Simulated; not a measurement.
# MnNbF6, a composed functional: a self-consistent calculation at fixed positions

Program: an electronic-structure code (development build), plane waves with its own PAW datasets. The cell is strained, with displaced atoms. It was generated, and needn't be a real material.

## Input

Lengths are in Å, energies in eV and positions fractional. Keys for the starting density, mixing and convergence are left out.

```yaml
crystal:
  lattice:
    - [5.312774, -0.050824, -0.009697]
    - [-2.700401, 4.64978, -0.001622]
    - [0.0207, -3.089568, 4.693494]
  atoms:
    - { symbol: Mn, position: [0.493208, 0.997038, 0.497488] }
    - { symbol: Nb, position: [0.010199, 0.009085, 0.003641] }
    - { symbol: F, position: [0.359177, 0.496494, 0.241824] }
    - { symbol: F, position: [0.764811, 0.10791, 0.250247] }
    - { symbol: F, position: [0.141547, 0.894654, 0.239916] }
    - { symbol: F, position: [0.648089, 0.502719, 0.746932] }
    - { symbol: F, position: [0.230035, 0.882562, 0.752369] }
    - { symbol: F, position: [0.866395, 0.116964, 0.765592] }
kpoints:
  mp_grid: { grid: [3, 3, 2], shift: [0, 0, 0] }
magnetization:
  spin_polarized: false
scf:
  occupations: { method: fermi_dirac }
hamiltonian:
  pseudopotentials: { kind: paw }
  xc:
    exchange: hjs_pbesol
    correlation: pbesol
    exx: { coeff: 0.18, omega: 0.196 }
basis:
  ecutwfc: 420
```

## Result

The hybrid ran on the mesh above. Its free energy and density were then corrected to a 4×5×4 mesh, by adding the change that a PBEsol run showed between the two meshes.

- Free energy: -13196.8472 eV per cell, -1649.6059 eV per atom (its zero depends on the PAW datasets)
- Valence electrons: 70
- k-points at the start of the run: 10
- Spin: not polarised

Electrons near each atom are the smooth valence density's integral over a sphere (radii in Å: Mn 1.40, Nb 1.40, F 0.96). The spheres may overlap, only waves up to 11 Å⁻¹ are summed, and the values aren't ionic charges.

| Atom | Electrons |
|---|---|
| Mn 1 | 14.53 |
| Nb 2 | 11.80 |
| F 3 | 6.75 |
| F 4 | 6.75 |
| F 5 | 6.75 |
| F 6 | 6.74 |
| F 7 | 6.76 |
| F 8 | 6.74 |

Long-wave Fourier components of the smooth valence density, as the integral over the cell of the density times exp(-iG·r), in electrons:

| h k l | d, Å | Re | Im |
|---|---|---|---|
| 0 0 1 | 4.689 | -2.01 | -0.40 |
| 1 -1 0 | 4.413 | -2.43 | -0.46 |
| 0 1 -1 | 4.396 | -2.42 | 0.15 |
| 1 0 0 | 4.339 | -1.63 | -1.06 |
| 1 -1 1 | 3.873 | 27.3 | 0.20 |
| 0 1 0 | 3.859 | 26.1 | -0.35 |
| 1 0 -1 | 3.840 | 26.9 | -0.93 |
| 1 -1 -1 | 2.806 | 9.77 | 1.01 |
| 0 1 -2 | 2.803 | 9.63 | -1.26 |
| 1 0 1 | 2.781 | 10.6 | 0.34 |
| 1 -2 1 | 2.688 | 1.82 | -0.09 |
| 2 -1 0 | 2.656 | 0.98 | 0.21 |
| 1 1 -1 | 2.644 | 2.91 | -0.17 |
| 1 -1 2 | 2.405 | -5.83 | -1.16 |

This state isn't known to be the ground state. Spin polarisation was switched off, and a magnetic state may lie much lower.
